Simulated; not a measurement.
# WCu2S4, r2SCAN +U: a self-consistent calculation at fixed positions

Program: an electronic-structure code (development build), plane waves with its own PAW datasets. The cell is disordered. It was generated, and needn't be a real material.

## Input

Lengths are in Å, energies in eV and positions fractional. Keys for the starting density, mixing and convergence are left out.

```yaml
crystal:
  lattice:
    - [5.325936, 0.513904, 0.34769]
    - [0.099433, 6.123096, -0.70481]
    - [-1.25557, 0.104108, 4.604031]
  atoms:
    - { symbol: W, position: [0.200653, 0.930522, 0.105834] }
    - { symbol: Cu, position: [0.73412, 0.37389, 0.284265] }
    - { symbol: Cu, position: [0.686147, 0.706673, 0.870121] }
    - { symbol: S, position: [0.436529, 0.323476, 0.683352] }
    - { symbol: S, position: [0.182905, 0.415879, 0.094065] }
    - { symbol: S, position: [0.101322, 0.650536, 0.55245] }
    - { symbol: S, position: [0.733036, 0.953448, 0.433877] }
kpoints:
  mp_grid: { grid: [4, 3, 4], shift: [0.5, 0.0, 0.5] }
magnetization:
  spin_polarized: false
scf:
  occupations: { method: fermi_dirac, width: 0.0261 }
  lower_state_search: "off"
hamiltonian:
  pseudopotentials: { kind: paw }
  xc: r2scan
  hubbard:
    projectors: atomic
    sites: [{ species: Cu, l: d, u: 4.91, j: 0.88 }]
basis:
  ecutwfc: 500
```

## Result

- Free energy: -27273.1785 eV per cell, -3896.1684 eV per atom (its zero depends on the PAW datasets)
- Energy extrapolated to zero smearing: -27273.1701 eV per cell
- Valence electrons: 76
- k-points at the start of the run: 24
- Spin: not polarised

Electrons near each atom are the smooth valence density's integral over a sphere (radii in Å: W 1.40, Cu 1.40, S 1.32). The spheres may overlap, only waves up to 11 Å⁻¹ are summed, and the values aren't ionic charges.

| Atom | Electrons |
|---|---|
| W 1 | 11.72 |
| Cu 2 | 18.01 |
| Cu 3 | 18.02 |
| S 4 | 5.00 |
| S 5 | 5.04 |
| S 6 | 5.04 |
| S 7 | 5.01 |

Eigenvalues of the Hubbard occupation matrices (for one spin):

- Cu 2 3d: 0.98 0.99 0.99 0.99 1.00
- Cu 3 3d: 0.98 0.99 0.99 1.00 1.00

Long-wave Fourier components of the smooth valence density, as the integral over the cell of the density times exp(-iG·r), in electrons:

| h k l | d, Å | Re | Im |
|---|---|---|---|
| 0 1 0 | 6.114 | -11.2 | 7.86 |
| 1 0 0 | 5.237 | -4.32 | 18.5 |
| 0 0 1 | 4.667 | 10.0 | -9.36 |
| 1 1 0 | 4.162 | 2.13 | -14.0 |
| 1 0 -1 | 3.866 | -2.56 | 3.90 |
| 0 1 -1 | 3.850 | 21.3 | 11.2 |
| 1 -1 0 | 3.816 | 4.77 | -15.5 |
| 0 1 1 | 3.584 | -15.6 | 13.2 |
| 1 1 -1 | 3.471 | 0.38 | 7.16 |
| 1 0 1 | 3.197 | -0.47 | -8.53 |
| 1 -1 -1 | 3.096 | 25.2 | -21.9 |
| 0 2 0 | 3.057 | -7.17 | 16.2 |
| 1 1 1 | 2.836 | -13.7 | -32.1 |
| 1 -1 1 | 2.830 | -0.34 | 19.6 |

This state isn't known to be the ground state.
